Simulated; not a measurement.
# Ge3Yb3Ag3, PBE: a self-consistent calculation at fixed positions

Program: an electronic-structure code (development build), plane waves with its own PAW datasets. The cell matches entry 8103393 of the Crystallography Open Database, at 0.992 times its volume per atom.

## Input

Lengths are in Å, energies in eV and positions fractional. Keys for the starting density, mixing and convergence are left out.

```yaml
crystal:
  lattice:
    - [7.033122, 0.0, 0.0]
    - [-3.516561, 6.090865, 0.0]
    - [0.0, 0.0, 4.127387]
  atoms:
    - { symbol: Ge, position: [0.0, 0.0, 0.0] }
    - { symbol: Yb, position: [0.58159, 0.0, 0.0] }
    - { symbol: Yb, position: [0.41841, 0.41841, 0.0] }
    - { symbol: Yb, position: [0.0, 0.58159, 0.0] }
    - { symbol: Ge, position: [0.3333, 0.6667, 0.5] }
    - { symbol: Ge, position: [0.6667, 0.3333, 0.5] }
    - { symbol: Ag, position: [0.25011, 0.0, 0.5] }
    - { symbol: Ag, position: [0.74989, 0.74989, 0.5] }
    - { symbol: Ag, position: [0.0, 0.25011, 0.5] }
kpoints:
  mp_grid: { grid: [3, 3, 4], shift: [0.0, 0.0, 0.0] }
magnetization:
  spin_polarized: false
scf:
  occupations: { method: fermi_dirac }
  lower_state_search: "off"
hamiltonian:
  pseudopotentials: { kind: paw }
  xc: pbe
basis:
  ecutwfc: 420
```

## Result

- Free energy: -77046.1650 eV per cell, -8560.6850 eV per atom (its zero depends on the PAW datasets)
- Energy extrapolated to zero smearing: -77045.9499 eV per cell
- Valence electrons: 171
- k-points at the start of the run: 12
- Spin: not polarised

Electrons near each atom are the smooth valence density's integral over a sphere (radii in Å: Ge 1.40, Yb 1.40, Ag 1.40). The spheres may overlap, only waves up to 11 Å⁻¹ are summed, and the values aren't ionic charges.

| Atom | Electrons |
|---|---|
| Ge 1 | 12.98 |
| Yb 2 | 22.08 |
| Yb 3 | 22.08 |
| Yb 4 | 22.08 |
| Ge 5 | 13.09 |
| Ge 6 | 13.09 |
| Ag 7 | 18.23 |
| Ag 8 | 18.23 |
| Ag 9 | 18.23 |

Long-wave Fourier components of the smooth valence density, as its integral over the cell times exp(-iG·r), in electrons:

| h k l | d, Å | Re | Im |
|---|---|---|---|
| 0 1 0 | 6.091 | 1.03 | 0.00 |
| 1 0 0 | 6.091 | 1.03 | 0.00 |
| 1 -1 0 | 6.091 | 1.01 | 0.00 |
| 0 0 1 | 4.127 | 0.81 | 0.00 |
| 1 1 0 | 3.517 | -4.14 | 4.86 |
| 1 -2 0 | 3.517 | -4.14 | 4.86 |
| 2 -1 0 | 3.517 | -4.14 | -4.86 |
| 0 1 1 | 3.417 | -6.01 | 0.00 |
| 0 1 -1 | 3.417 | -6.01 | 0.00 |
| 1 0 1 | 3.417 | -6.01 | 0.00 |
| 1 0 -1 | 3.417 | -6.01 | 0.00 |
| 1 -1 1 | 3.417 | -5.99 | 0.00 |
| 1 -1 -1 | 3.417 | -5.99 | 0.00 |
| 0 2 0 | 3.045 | 20.9 | 0.00 |

This state isn't known to be the ground state.
